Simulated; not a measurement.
# CoV2O6, r2SCAN +U: a self-consistent calculation at fixed positions

Program: an electronic-structure code (development build), plane waves with its own PAW datasets. The cell matches entry 2002322 of the Crystallography Open Database, at 0.992 times its volume per atom.

## Input

Lengths are in Å, energies in eV and positions fractional. Keys for the starting density, mixing and convergence are left out.

```yaml
crystal:
  lattice:
    - [4.61571799, 1.74934515, 0.0]
    - [4.61571799, -1.74934515, 0.0]
    - [2.42736101, 0.0, -6.14647479]
  atoms:
    - { symbol: Co, position: [0.0, 0.0, 0.0] }
    - { symbol: V, position: [0.8148, 0.7978, 0.6554] }
    - { symbol: V, position: [0.2022, 0.1852, 0.3446] }
    - { symbol: O, position: [0.673, 0.635, 0.89] }
    - { symbol: O, position: [0.365, 0.327, 0.11] }
    - { symbol: O, position: [0.978, 0.952, 0.723] }
    - { symbol: O, position: [0.048, 0.022, 0.277] }
    - { symbol: O, position: [0.708, 0.676, 0.436] }
    - { symbol: O, position: [0.324, 0.292, 0.564] }
kpoints:
  mp_grid: { grid: [6, 6, 3], shift: [0.5, 0.5, 0.0] }
magnetization:
  spin_polarized: true
scf:
  occupations: { method: fermi_dirac }
hamiltonian:
  pseudopotentials: { kind: paw }
  xc: r2scan
  hubbard:
    projectors: all-electron-ortho-atomic
    sites: [{ species: V, l: d, u_eff: 1.66 }]
basis:
  ecutwfc: 500
```

## Result

- Free energy: -14378.0890 eV per cell, -1597.5654 eV per atom (its zero depends on the PAW datasets)
- Energy extrapolated to zero smearing: -14378.0886 eV per cell
- Valence electrons: 79
- k-points at the start of the run: 33
- Spin: collinear
- Total spin moment of the cell: about 3.0 μB

Electrons near each atom are the smooth valence density's integral over a sphere (radii in Å: Co 1.39, V 1.40, O 0.95). The spheres may overlap, only waves up to 11 Å⁻¹ are summed, and the values aren't ionic charges. The spin moments are the program's own, from other spheres that don't overlap.

| Atom | Electrons | Spin moment, μB |
|---|---|---|
| Co 1 | 16.31 | 2.52 |
| V 2 | 14.37 | 0.04 |
| V 3 | 14.37 | 0.04 |
| O 4 | 5.75 | 0.04 |
| O 5 | 5.75 | 0.04 |
| O 6 | 5.76 | 0.04 |
| O 7 | 5.76 | 0.04 |
| O 8 | 5.83 | 0.00 |
| O 9 | 5.83 | 0.00 |

Long-wave Fourier components of the smooth valence density, as the integral over the cell of the density times exp(-iG·r), in electrons:

| h k l | d, Å | Re | Im |
|---|---|---|---|
| 0 0 1 | 6.146 | -0.74 | 0.00 |
| 1 1 1 | 4.348 | 13.8 | 0.00 |
| 1 1 0 | 4.293 | -2.90 | 0.00 |
| 0 1 0 | 3.240 | 19.1 | 0.08 |
| 1 0 0 | 3.240 | 19.1 | -0.08 |
| 1 1 2 | 3.094 | 28.1 | 0.00 |
| 0 0 2 | 3.073 | 5.70 | 0.00 |
| 0 1 1 | 3.046 | -9.18 | -1.53 |
| 1 0 1 | 3.046 | -9.18 | 1.53 |
| 1 1 -1 | 3.035 | 31.3 | 0.00 |
| 0 1 -1 | 2.715 | 21.5 | 0.58 |
| 1 0 -1 | 2.715 | 21.5 | -0.58 |
| 0 1 2 | 2.402 | 0.93 | -1.52 |
| 1 0 2 | 2.402 | 0.93 | 1.52 |

This state isn't known to be the ground state.
